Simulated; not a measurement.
# RbHgF3, a composed functional: a self-consistent calculation at fixed positions

Program: an electronic-structure code (development build), plane waves with its own PAW datasets. The cell is strained, with displaced atoms. It was generated, and needn't be a real material.

## Input

Lengths are in Å, energies in eV and positions fractional. Keys for the starting density, mixing and convergence are left out.

```yaml
crystal:
  lattice:
    - [4.521855, 0.076548, -0.048785]
    - [0.076548, 4.338355, -0.052759]
    - [-0.048785, -0.052759, 4.615062]
  atoms:
    - { symbol: Rb, position: [0.984146, 0.032164, 0.989912] }
    - { symbol: Hg, position: [0.485168, 0.503634, 0.533104] }
    - { symbol: F, position: [0.001144, 0.506671, 0.496447] }
    - { symbol: F, position: [0.4978, 0.000415, 0.505622] }
    - { symbol: F, position: [0.46184, 0.502152, 0.97741] }
kpoints:
  mp_grid: { grid: [3, 3, 2], shift: [0, 0, 0] }
magnetization:
  spin_polarized: false
scf:
  occupations: { method: cold, width: 0.1567 }
hamiltonian:
  pseudopotentials: { kind: paw }
  xc: { preset: r2scan0, exx: 0.262 }
basis:
  ecutwfc: 500
```

## Result

The hybrid ran on the mesh above. Its free energy and density were then corrected to a 4×4×4 mesh, by adding the change that an r2SCAN run showed between the two meshes.

- Free energy: -19532.2949 eV per cell, -3906.4590 eV per atom (its zero depends on the PAW datasets)
- Valence electrons: 50
- k-points at the start of the run: 10
- Spin: not polarised

Electrons near each atom are the smooth valence density's integral over a sphere (radii in Å: Rb 1.40, Hg 1.40, F 0.96). The spheres may overlap, only waves up to 11 Å⁻¹ are summed, and the values aren't ionic charges.

| Atom | Electrons |
|---|---|
| Rb 1 | 7.44 |
| Hg 2 | 18.55 |
| F 3 | 6.74 |
| F 4 | 6.76 |
| F 5 | 6.76 |

Long-wave Fourier components of the smooth valence density, as the integral over the cell of the density times exp(-iG·r), in electrons:

| h k l | d, Å | Re | Im |
|---|---|---|---|
| 0 0 1 | 4.613 | -16.0 | 4.67 |
| 1 0 0 | 4.519 | -15.9 | -2.53 |
| 0 1 0 | 4.336 | -16.1 | -0.50 |
| 1 0 -1 | 3.262 | 11.5 | 3.97 |
| 0 1 -1 | 3.196 | 11.6 | 1.55 |
| 1 0 1 | 3.195 | 12.1 | -3.13 |
| 1 1 0 | 3.183 | 11.6 | 1.96 |
| 0 1 1 | 3.124 | 11.3 | -4.17 |
| 1 -1 0 | 3.076 | 11.0 | 3.87 |
| 1 1 -1 | 2.660 | 8.07 | -3.35 |
| 1 1 1 | 2.582 | 7.32 | 2.94 |
| 1 -1 1 | 2.562 | 6.94 | 4.30 |
| 1 -1 -1 | 2.557 | 7.92 | -1.78 |
| 0 0 2 | 2.307 | 25.2 | -2.41 |

This state isn't known to be the ground state.
